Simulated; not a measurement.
# Cr3F4, PBE: a self-consistent calculation at fixed positions

Program: an electronic-structure code (development build), plane waves with its own PAW datasets. The cell is a known structure type with other elements put in, then strained and with its atoms displaced. It was generated, and needn't be a real material.

## Input

Lengths are in Å, energies in eV and positions fractional. Keys for the starting density, mixing and convergence are left out.

```yaml
crystal:
  lattice:
    - [-0.017171, -0.00554, 3.23656]
    - [3.256355, 0.020728, -0.017369]
    - [1.681953, 7.156139, -1.639183]
  atoms:
    - { symbol: Cr, position: [0.140083, 0.785596, 0.389836] }
    - { symbol: Cr, position: [0.857714, 0.263328, 0.622516] }
    - { symbol: F, position: [0.326937, 0.623924, 0.735385] }
    - { symbol: F, position: [0.667343, 0.369381, 0.256531] }
    - { symbol: Cr, position: [0.538704, 0.991384, 0.988417] }
    - { symbol: F, position: [0.929113, 0.553417, 0.87037] }
    - { symbol: F, position: [0.160559, 0.452776, 0.142221] }
kpoints:
  mp_grid: { grid: [6, 6, 3], shift: [0.5, 0.5, 0.5] }
magnetization:
  spin_polarized: false
scf:
  occupations: { method: fermi_dirac }
  lower_state_search: "off"
hamiltonian:
  pseudopotentials: { kind: paw }
  xc: pbe
basis:
  ecutwfc: 420
```

## Result

- Free energy: -13351.8546 eV per cell, -1907.4078 eV per atom (its zero depends on the PAW datasets)
- Energy extrapolated to zero smearing: -13351.6104 eV per cell
- Valence electrons: 70
- k-points at the start of the run: 54
- Spin: not polarised

Electrons near each atom are the smooth valence density's integral over a sphere (radii in Å: Cr 1.40, F 0.96). The spheres may overlap, only waves up to 11 Å⁻¹ are summed, and the values aren't ionic charges.

| Atom | Electrons |
|---|---|
| Cr 1 | 12.97 |
| Cr 2 | 13.10 |
| F 3 | 6.74 |
| F 4 | 6.73 |
| Cr 5 | 12.75 |
| F 6 | 6.75 |
| F 7 | 6.75 |

Long-wave Fourier components of the smooth valence density, as its integral over the cell times exp(-iG·r), in electrons:

| h k l | d, Å | Re | Im |
|---|---|---|---|
| 0 0 1 | 7.143 | 1.50 | 1.30 |
| 0 0 2 | 3.571 | -0.46 | 0.86 |
| 0 1 1 | 3.183 | 4.28 | -0.80 |
| 0 1 0 | 3.166 | -7.48 | 0.36 |
| 1 0 -1 | 3.159 | -6.92 | 0.50 |
| 1 0 0 | 3.154 | 5.58 | 0.05 |
| 0 1 2 | 2.704 | -1.94 | 6.45 |
| 1 0 -2 | 2.681 | -8.28 | 0.94 |
| 1 0 1 | 2.673 | -16.3 | 2.38 |
| 0 1 -1 | 2.672 | 0.28 | 1.12 |
| 0 0 3 | 2.381 | 10.6 | 1.69 |
| 1 -1 -1 | 2.308 | 7.80 | 7.52 |
| 1 1 0 | 2.283 | 5.40 | 2.38 |
| 1 -1 -2 | 2.203 | -22.8 | 1.69 |

This state isn't known to be the ground state.
